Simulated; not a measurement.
# Be2O10P2, a composed functional: a self-consistent calculation at fixed positions

Program: an electronic-structure code (development build), plane waves with its own PAW datasets. The cell is a known structure type with other elements put in, at an estimated volume. It was generated, and needn't be a real material.

## Input

Lengths are in Å, energies in eV and positions fractional. Keys for the starting density, mixing and convergence are left out.

```yaml
crystal:
  lattice:
    - [6.087087, 0.0, 0.0]
    - [0.0, 6.087087, 0.0]
    - [0.0, 0.0, 3.917547]
  atoms:
    - { symbol: Be, position: [0.25, 0.25, 0.7813] }
    - { symbol: Be, position: [0.75, 0.75, 0.2187] }
    - { symbol: O, position: [0.25, 0.25, 0.2049] }
    - { symbol: O, position: [0.75, 0.75, 0.7951] }
    - { symbol: P, position: [0.25, 0.75, 0.5] }
    - { symbol: P, position: [0.75, 0.25, 0.5] }
    - { symbol: O, position: [0.75, 0.4444, 0.2875] }
    - { symbol: O, position: [0.0556, 0.75, 0.2875] }
    - { symbol: O, position: [0.75, 0.0556, 0.2875] }
    - { symbol: O, position: [0.4444, 0.75, 0.2875] }
    - { symbol: O, position: [0.25, 0.5556, 0.7125] }
    - { symbol: O, position: [0.5556, 0.25, 0.7125] }
    - { symbol: O, position: [0.25, 0.9444, 0.7125] }
    - { symbol: O, position: [0.9444, 0.25, 0.7125] }
kpoints:
  mp_grid: { grid: [3, 3, 5], shift: [0.5, 0.5, 0.5] }
magnetization:
  spin_polarized: false
scf:
  occupations: { method: fermi_dirac }
  lower_state_search: "off"
hamiltonian:
  pseudopotentials: { kind: paw }
  xc: { exchange: { rpbe: 0.18, b88: 0.82 }, correlation: lyp }
basis:
  ecutwfc: 420
```

## Result

- Free energy: -7389.5567 eV per cell, -527.8255 eV per atom (its zero depends on the PAW datasets)
- Energy extrapolated to zero smearing: -7389.2538 eV per cell
- Valence electrons: 74
- k-points at the start of the run: 9
- Spin: not polarised

Electrons near each atom are the smooth valence density's integral over a sphere (radii in Å: Be 1.31, O 0.95, P 1.39). The spheres may overlap, only waves up to 11 Å⁻¹ are summed, and the values aren't ionic charges.

| Atom | Electrons |
|---|---|
| Be 1 | 2.79 |
| Be 2 | 2.79 |
| O 3 | 5.37 |
| O 4 | 5.37 |
| P 5 | 11.76 |
| P 6 | 11.76 |
| O 7 | 5.89 |
| O 8 | 5.89 |
| O 9 | 5.89 |
| O 10 | 5.89 |
| O 11 | 5.89 |
| O 12 | 5.89 |
| O 13 | 5.89 |
| O 14 | 5.89 |

Long-wave Fourier components of the smooth valence density, as its integral over the cell times exp(-iG·r), in electrons:

| h k l | d, Å | Re | Im |
|---|---|---|---|
| 1 1 0 | 4.304 | 7.60 | 0.00 |
| 1 -1 0 | 4.304 | -7.60 | 0.00 |
| 0 0 1 | 3.917 | -11.1 | 0.00 |
| 0 1 1 | 3.294 | 4.21 | 0.00 |
| 0 1 -1 | 3.294 | -4.21 | 0.00 |
| 1 0 1 | 3.294 | 4.21 | 0.00 |
| 1 0 -1 | 3.294 | -4.21 | 0.00 |
| 0 2 0 | 3.043 | -17.1 | 0.00 |
| 2 0 0 | 3.043 | -17.1 | 0.00 |
| 1 1 1 | 2.897 | -8.28 | 0.00 |
| 1 1 -1 | 2.897 | -8.28 | 0.00 |
| 1 -1 1 | 2.897 | 8.28 | 0.00 |
| 1 -1 -1 | 2.897 | 8.28 | 0.00 |
| 0 2 1 | 2.403 | 0.44 | 0.00 |

This state isn't known to be the ground state.
